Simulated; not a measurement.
# N2Nb2Cr2, PBE with spin-orbit coupling: a self-consistent calculation at fixed positions

Program: an electronic-structure code (development build), plane waves with its own PAW datasets. The cell is strained, with displaced atoms. It was generated, and needn't be a real material. It carries a charge of +1 e.

## Input

Lengths are in Å, energies in eV and positions fractional. Keys for the starting density, mixing and convergence are left out.

```yaml
crystal:
  lattice:
    - [3.096676, -0.000254, 0.000643]
    - [-0.000254, 3.098153, 0.000852]
    - [0.001565, 0.002073, 7.533585]
  atoms:
    - { symbol: "N", position: [0.003143, 0.495599, 0.347527] }
    - { symbol: "N", position: [0.513636, 0.028886, 0.652771] }
    - { symbol: Nb, position: [0.014754, 0.493418, 0.673896], spin: 1, spin_axis: [0.00021, 0.00028, 1.0] }
    - { symbol: Nb, position: [0.49054, 0.976106, 0.349089], spin: 1, spin_axis: [0.00021, 0.00028, 1.0] }
    - { symbol: Cr, position: [0.030042, 0.495554, 0.091039], spin: 3, spin_axis: [0.00021, 0.00028, 1.0] }
    - { symbol: Cr, position: [0.540252, 0.977725, 0.909491], spin: 3, spin_axis: [0.00021, 0.00028, 1.0] }
kpoints:
  mp_grid: { grid: [6, 6, 3], shift: [0.5, 0.5, 0.5] }
magnetization:
  noncollinear: true
  spin_orbit: true
scf:
  occupations: { method: fermi_dirac }
hamiltonian:
  pseudopotentials: { kind: paw_fr }
  xc: pbe
total_charge: 1
basis:
  ecutwfc: 420
```

## Result

- Free energy: -16651.7815 eV per cell, -2775.2969 eV per atom (its zero depends on the PAW datasets)
- Energy extrapolated to zero smearing: -16651.7288 eV per cell
- Valence electrons: 63
- k-points at the start of the run: 108
- Spin: spinor wavefunctions
- Total spin moment of the cell: about (0.0, 0.0, 0.1) μB

Electrons near each atom are the smooth valence density's integral over a sphere (radii in Å: N 1.02, Nb 1.40, Cr 1.40). The spheres may overlap, only waves up to 11 Å⁻¹ are summed, and the values aren't ionic charges. The spin moments are the program's own, under a smooth weight round each atom that overlaps its neighbours', so an atom can show some of a neighbour's spin and they needn't add up to the total.

| Atom | Electrons | Spin moment (x, y, z), μB |
|---|---|---|
| N 1 | 5.01 | 0.00, 0.00, 0.04 |
| N 2 | 5.04 | 0.00, 0.00, -0.05 |
| Nb 3 | 11.42 | 0.00, 0.00, 0.06 |
| Nb 4 | 11.39 | 0.00, 0.00, -0.07 |
| Cr 5 | 13.54 | 0.01, -0.01, 1.06 |
| Cr 6 | 13.61 | -0.01, 0.01, -0.96 |

Long-wave Fourier components of the smooth valence density, as the integral over the cell of the density times exp(-iG·r), in electrons:

| h k l | d, Å | Re | Im |
|---|---|---|---|
| 0 0 1 | 7.534 | 4.57 | 0.84 |
| 0 0 2 | 3.767 | -1.20 | 1.09 |
| 0 1 0 | 3.098 | -0.22 | 1.10 |
| 1 0 0 | 3.097 | 0.13 | -0.23 |
| 0 1 1 | 2.866 | -0.14 | 4.99 |
| 0 1 -1 | 2.865 | -1.40 | -3.34 |
| 1 0 1 | 2.865 | -1.34 | -3.12 |
| 1 0 -1 | 2.864 | 3.09 | 4.83 |
| 0 0 3 | 2.511 | 13.6 | -2.31 |
| 0 1 2 | 2.393 | -1.16 | 18.3 |
| 1 0 2 | 2.393 | -4.21 | -17.0 |
| 0 1 -2 | 2.392 | 3.81 | -17.4 |
| 1 0 -2 | 2.392 | 1.67 | 18.0 |
| 1 -1 0 | 2.190 | -27.0 | 5.14 |

This state isn't known to be the ground state.
